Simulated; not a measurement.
# Dy2, r2SCAN: a self-consistent calculation at fixed positions

Program: an electronic-structure code (development build), plane waves with its own PAW datasets. The cell is a known structure type with other elements put in, then strained and with its atoms displaced. It was generated, and needn't be a real material.

## Input

Lengths are in Å, energies in eV and positions fractional. Keys for the starting density, mixing and convergence are left out.

```yaml
crystal:
  lattice:
    - [3.568225, 0.067909, 0.02533]
    - [-1.725302, 3.086764, -0.010898]
    - [0.03998, 0.00322, 5.554381]
  atoms:
    - { symbol: Dy, position: [0.326781, 0.68618, 0.27445] }
    - { symbol: Dy, position: [0.600003, 0.319832, 0.726423] }
kpoints:
  mp_grid: { grid: [6, 6, 3], shift: [0.5, 0.5, 0.0] }
magnetization:
  spin_polarized: false
scf:
  occupations: { method: methfessel_paxton, width: 0.0303 }
hamiltonian:
  pseudopotentials: { kind: paw }
  xc: r2scan
basis:
  ecutwfc: 500
```

## Result

- Free energy: -21226.2970 eV per cell, -10613.1485 eV per atom (its zero depends on the PAW datasets)
- Energy extrapolated to zero smearing: -21226.2971 eV per cell
- Valence electrons: 40
- k-points at the start of the run: 54
- Spin: not polarised

Electrons near each atom are the smooth valence density's integral over a sphere (radii in Å: Dy 1.40). The spheres may overlap, only waves up to 11 Å⁻¹ are summed, and the values aren't ionic charges.

| Atom | Electrons |
|---|---|
| Dy 1 | 17.89 |
| Dy 2 | 17.89 |

Long-wave Fourier components of the smooth valence density, as its integral over the cell times exp(-iG·r), in electrons:

| h k l | d, Å | Re | Im |
|---|---|---|---|
| 0 0 1 | 5.554 | -5.17 | 0.01 |
| 1 0 0 | 3.148 | -16.5 | -3.86 |
| 0 1 0 | 3.119 | -10.5 | 0.20 |
| 1 -1 0 | 3.047 | -10.4 | -2.65 |
| 0 0 2 | 2.777 | -22.6 | 0.12 |
| 1 0 1 | 2.754 | -14.9 | -3.45 |
| 1 0 -1 | 2.723 | 19.3 | 4.58 |
| 0 1 1 | 2.720 | 22.5 | -0.49 |
| 0 1 -1 | 2.719 | -19.7 | 0.32 |
| 1 -1 1 | 2.684 | 21.5 | 5.41 |
| 1 -1 -1 | 2.658 | -18.5 | -4.76 |
| 1 0 2 | 2.096 | 15.3 | 3.49 |
| 0 1 2 | 2.075 | 2.22 | -0.05 |
| 0 1 -2 | 2.073 | 12.0 | -0.16 |

This state isn't known to be the ground state.
